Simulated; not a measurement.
# TeK2Cl6, a composed functional: a self-consistent calculation at fixed positions

Program: an electronic-structure code (development build), plane waves with its own PAW datasets. The cell is a crystal's, with a point defect. It was generated, and needn't be a real material.

## Input

Lengths are in Å, energies in eV and positions fractional. Keys for the starting density, mixing and convergence are left out.

```yaml
crystal:
  lattice:
    - [-0.00016, 7.407972, -0.009384]
    - [7.270188, -0.00016, 0.088714]
    - [3.572283, 3.710542, -5.168005]
  atoms:
    - { symbol: Te, position: [0.984256, 0.019562, 0.013716] }
    - { symbol: K, position: [0.251707, 0.756415, 0.503452] }
    - { symbol: Cl, position: [0.791298, 0.288651, 0.462748] }
    - { symbol: Cl, position: [0.266178, 0.265834, 0.48426] }
    - { symbol: Cl, position: [0.751926, 0.746545, 0.485676] }
    - { symbol: Cl, position: [0.250401, 0.258999, 0.977888] }
    - { symbol: Cl, position: [0.247484, 0.71908, 0.028167] }
    - { symbol: K, position: [0.74926, 0.732956, 0.98979] }
    - { symbol: Cl, position: [0.75819, 0.22311, 0.985857] }
kpoints:
  mp_grid: { grid: [3, 3, 4], shift: [0.0, 0.0, 0.0] }
magnetization:
  spin_polarized: false
scf:
  occupations: { method: fermi_dirac }
  lower_state_search: "off"
hamiltonian:
  pseudopotentials: { kind: paw }
  xc:
    exchange: { pbe: { weight: 1.0, kappa: 1.039, mu: 0.2017 } }
    correlation: pbesol
basis:
  ecutwfc: 420
```

## Result

- Free energy: -16540.8970 eV per cell, -1837.8774 eV per atom (its zero depends on the PAW datasets)
- Energy extrapolated to zero smearing: -16540.8237 eV per cell
- Valence electrons: 76
- k-points at the start of the run: 19
- Spin: not polarised

Electrons near each atom are the smooth valence density's integral over a sphere (radii in Å: Te 1.40, K 1.40, Cl 1.28). The spheres may overlap, only waves up to 11 Å⁻¹ are summed, and the values aren't ionic charges.

| Atom | Electrons |
|---|---|
| Te 1 | 14.00 |
| K 2 | 7.77 |
| Cl 3 | 6.10 |
| Cl 4 | 6.13 |
| Cl 5 | 6.17 |
| Cl 6 | 6.12 |
| Cl 7 | 6.13 |
| K 8 | 7.84 |
| Cl 9 | 6.26 |

Long-wave Fourier components of the smooth valence density, as its integral over the cell times exp(-iG·r), in electrons:

| h k l | d, Å | Re | Im |
|---|---|---|---|
| 1 0 1 | 6.043 | 13.2 | 2.63 |
| 0 1 0 | 6.029 | 10.2 | 1.08 |
| 1 0 0 | 6.029 | 14.6 | 1.14 |
| 0 1 1 | 5.894 | 14.0 | -1.92 |
| 0 0 1 | 5.207 | 12.3 | -2.66 |
| 1 1 1 | 5.188 | 10.1 | 0.27 |
| 1 -1 0 | 5.188 | 12.3 | 4.34 |
| 1 -1 1 | 3.711 | 13.5 | 4.59 |
| 2 0 1 | 3.704 | 10.6 | -0.70 |
| 1 1 0 | 3.704 | 10.2 | -0.78 |
| 1 1 2 | 3.647 | 10.5 | -5.25 |
| 1 -1 -1 | 3.640 | 13.1 | 3.44 |
| 0 2 1 | 3.634 | 10.6 | -9.43 |
| 0 1 -1 | 3.162 | 9.82 | -0.84 |

This state isn't known to be the ground state.
